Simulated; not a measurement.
# Cl4, a composed functional: a self-consistent calculation at fixed positions

Program: an electronic-structure code (development build), plane waves with its own PAW datasets. The cell is a known structure type with other elements put in, at an estimated volume. It was generated, and needn't be a real material.

## Input

Lengths are in Å, energies in eV and positions fractional. Keys for the starting density, mixing and convergence are left out.

```yaml
crystal:
  lattice:
    - [0.0, 4.262217, 0.0]
    - [7.929817, -2.131109, 0.0]
    - [0.0, 0.0, -8.296101]
  atoms:
    - { symbol: Cl, position: [0.135, 0.0, 0.89] }
    - { symbol: Cl, position: [0.365, 0.0, 0.39] }
    - { symbol: Cl, position: [0.865, 0.0, 0.11] }
    - { symbol: Cl, position: [0.635, 0.0, 0.61] }
kpoints:
  mp_grid: { grid: [5, 3, 2], shift: [0.5, 0.0, 0.0] }
magnetization:
  spin_polarized: false
scf:
  occupations: { method: fermi_dirac }
  lower_state_search: "off"
hamiltonian:
  pseudopotentials: { kind: paw }
  xc: { exchange: slater, correlation: none }
basis:
  ecutwfc: 420
```

## Result

- Free energy: -4030.4730 eV per cell, -1007.6183 eV per atom (its zero depends on the PAW datasets)
- Energy extrapolated to zero smearing: -4030.4728 eV per cell
- Valence electrons: 28
- k-points at the start of the run: 16
- Spin: not polarised

Electrons near each atom are the smooth valence density's integral over a sphere (radii in Å: Cl 1.28). The spheres may overlap, only waves up to 11 Å⁻¹ are summed, and the values aren't ionic charges.

| Atom | Electrons |
|---|---|
| Cl 1 | 5.98 |
| Cl 2 | 5.98 |
| Cl 3 | 5.98 |
| Cl 4 | 5.98 |

Long-wave Fourier components of the smooth valence density, as its integral over the cell times exp(-iG·r), in electrons:

| h k l | d, Å | Re | Im |
|---|---|---|---|
| 0 1 0 | 7.930 | 25.0 | 0.00 |
| 0 0 2 | 4.148 | 3.60 | 0.00 |
| 0 2 0 | 3.965 | 17.9 | 0.00 |
| 1 0 1 | 3.687 | 8.61 | 0.00 |
| 1 0 -1 | 3.687 | 8.61 | 0.00 |
| 1 -1 1 | 3.687 | 8.61 | 0.00 |
| 1 -1 -1 | 3.687 | 8.61 | 0.00 |
| 0 1 2 | 3.676 | 3.26 | 0.00 |
| 0 1 -2 | 3.676 | 3.26 | 0.00 |
| 1 1 1 | 3.081 | 6.97 | 0.00 |
| 1 1 -1 | 3.081 | 6.97 | 0.00 |
| 1 -2 1 | 3.081 | 6.97 | 0.00 |
| 1 -2 -1 | 3.081 | 6.97 | 0.00 |
| 1 0 2 | 2.922 | 9.62 | 0.00 |

This state isn't known to be the ground state.
